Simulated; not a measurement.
# MoO3Ca, r2SCAN +U: a self-consistent calculation at fixed positions

Program: an electronic-structure code (development build), plane waves with its own PAW datasets. The cell is a known structure type with other elements put in, at an estimated volume. It was generated, and needn't be a real material.

## Input

Lengths are in Å, energies in eV and positions fractional. Keys for the starting density, mixing and convergence are left out.

```yaml
crystal:
  lattice:
    - [4.0945354, 0.0, 0.0]
    - [0.0, 4.0945354, 0.0]
    - [0.0, 0.0, 4.0945354]
  atoms:
    - { symbol: Mo, position: [0.0, 0.0, 0.0], spin: 2.0 }
    - { symbol: O, position: [0.5, 0.0, 0.0] }
    - { symbol: O, position: [0.0, 0.5, 0.0] }
    - { symbol: O, position: [0.0, 0.0, 0.5] }
    - { symbol: Ca, position: [0.5, 0.5, 0.5] }
kpoints:
  mp_grid: { grid: [5, 5, 5], shift: [0.0, 0.0, 0.0] }
magnetization:
  spin_polarized: true
scf:
  occupations: { method: gaussian, width: 0.0176 }
hamiltonian:
  pseudopotentials: { kind: paw }
  xc: r2scan
  hubbard:
    projectors: all-electron-ortho-atomic
    sites: [{ species: Mo, l: d, u_eff: 2.72 }]
basis:
  ecutwfc: 500
```

## Result

- Free energy: -8496.6949 eV per cell, -1699.3390 eV per atom (its zero depends on the PAW datasets)
- Energy extrapolated to zero smearing: -8496.6946 eV per cell
- Valence electrons: 42
- k-points at the start of the run: 63 (the crystal's symmetry wasn't imposed)
- Spin: collinear
- Total spin moment of the cell: about 2.0 μB

Electrons near each atom are the smooth valence density's integral over a sphere (radii in Å: Mo 1.40, O 0.95, Ca 1.40). The spheres may overlap, only waves up to 11 Å⁻¹ are summed, and the values aren't ionic charges. The spin moments are the program's own, from other spheres that don't overlap.

| Atom | Electrons | Spin moment, μB |
|---|---|---|
| Mo 1 | 12.87 | 1.21 |
| O 2 | 5.73 | -0.01 |
| O 3 | 5.74 | 0.05 |
| O 4 | 5.73 | -0.01 |
| Ca 5 | 8.20 | 0.01 |

Eigenvalues of the Hubbard occupation matrices (spin up; spin down):

- Mo 1 4d: 0.33 0.34 0.61 0.89 0.89; 0.18 0.18 0.18 0.30 0.31

Long-wave Fourier components of the smooth valence density, as the integral over the cell of the density times exp(-iG·r), in electrons:

| h k l | d, Å | Re | Im |
|---|---|---|---|
| 0 0 1 | 4.095 | 8.11 | 0.00 |
| 0 1 0 | 4.095 | 8.01 | 0.00 |
| 1 0 0 | 4.095 | 8.11 | 0.00 |
| 0 1 1 | 2.895 | 8.19 | 0.00 |
| 0 1 -1 | 2.895 | 8.19 | 0.00 |
| 1 0 1 | 2.895 | 8.22 | 0.00 |
| 1 0 -1 | 2.895 | 8.22 | 0.00 |
| 1 1 0 | 2.895 | 8.19 | 0.00 |
| 1 -1 0 | 2.895 | 8.19 | 0.00 |
| 1 1 1 | 2.364 | -9.89 | 0.00 |
| 1 1 -1 | 2.364 | -9.89 | 0.00 |
| 1 -1 1 | 2.364 | -9.89 | 0.00 |
| 1 -1 -1 | 2.364 | -9.89 | 0.00 |
| 0 0 2 | 2.047 | 17.7 | 0.00 |

This state isn't known to be the ground state.
